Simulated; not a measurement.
# Sr2Ga2H2Si2, PBE: a self-consistent calculation at fixed positions

Program: an electronic-structure code (development build), plane waves with its own PAW datasets. The cell is strained, with displaced atoms. It was generated, and needn't be a real material.

## Input

Lengths are in Å, energies in eV and positions fractional. Keys for the starting density, mixing and convergence are left out.

```yaml
crystal:
  lattice:
    - [6.28684, 3.644089, -0.199417]
    - [-2.101464, 3.654223, 0.014389]
    - [-0.127691, -0.053876, 5.038089]
  atoms:
    - { symbol: Sr, position: [0.004169, 0.993349, 0.995012] }
    - { symbol: Sr, position: [0.491938, 0.505814, 0.98838] }
    - { symbol: Ga, position: [0.334485, 0.015038, 0.549996] }
    - { symbol: Ga, position: [0.821554, 0.506358, 0.549844] }
    - { symbol: H, position: [0.317244, 0.009104, 0.893062] }
    - { symbol: H, position: [0.833785, 0.497798, 0.906688] }
    - { symbol: Si, position: [0.162643, 0.49945, 0.427452] }
    - { symbol: Si, position: [0.657663, 0.999654, 0.448817] }
kpoints:
  mp_grid: { grid: [3, 4, 4], shift: [0.0, 0.5, 0.5] }
magnetization:
  spin_polarized: false
scf:
  occupations: { method: fermi_dirac, width: 0.0425 }
  lower_state_search: "off"
hamiltonian:
  pseudopotentials: { kind: paw }
  xc: pbe
basis:
  ecutwfc: 420
```

## Result

- Free energy: -15961.0801 eV per cell, -1995.1350 eV per atom (its zero depends on the PAW datasets)
- Energy extrapolated to zero smearing: -15961.0801 eV per cell
- Valence electrons: 56
- k-points at the start of the run: 24
- Spin: not polarised

Electrons near each atom are the smooth valence density's integral over a sphere (radii in Å: Sr 1.40, Ga 1.40, H 0.66, Si 1.40). The spheres may overlap, only waves up to 11 Å⁻¹ are summed, and the values aren't ionic charges.

| Atom | Electrons |
|---|---|
| Sr 1 | 8.05 |
| Sr 2 | 8.05 |
| Ga 3 | 12.26 |
| Ga 4 | 12.19 |
| H 5 | 0.69 |
| H 6 | 0.67 |
| Si 7 | 3.28 |
| Si 8 | 3.35 |

Long-wave Fourier components of the smooth valence density, as its integral over the cell times exp(-iG·r), in electrons:

| h k l | d, Å | Re | Im |
|---|---|---|---|
| 1 0 0 | 7.258 | -0.85 | -0.30 |
| 0 0 1 | 5.032 | -10.3 | 6.68 |
| 1 0 -1 | 4.246 | 1.22 | -0.32 |
| 0 1 0 | 4.215 | -0.04 | -0.14 |
| 1 0 1 | 4.034 | 0.68 | -1.49 |
| 1 1 0 | 3.651 | -1.99 | -15.2 |
| 1 -1 0 | 3.639 | 0.38 | -16.6 |
| 2 0 0 | 3.629 | -2.32 | 14.9 |
| 0 1 1 | 3.243 | 0.10 | 0.85 |
| 0 1 -1 | 3.220 | -0.24 | 0.83 |
| 2 0 -1 | 3.023 | 25.3 | -8.57 |
| 1 -1 -1 | 2.997 | 10.2 | 14.8 |
| 1 1 -1 | 2.986 | 12.6 | 14.4 |
| 1 1 1 | 2.925 | 24.4 | 9.60 |

This state isn't known to be the ground state.
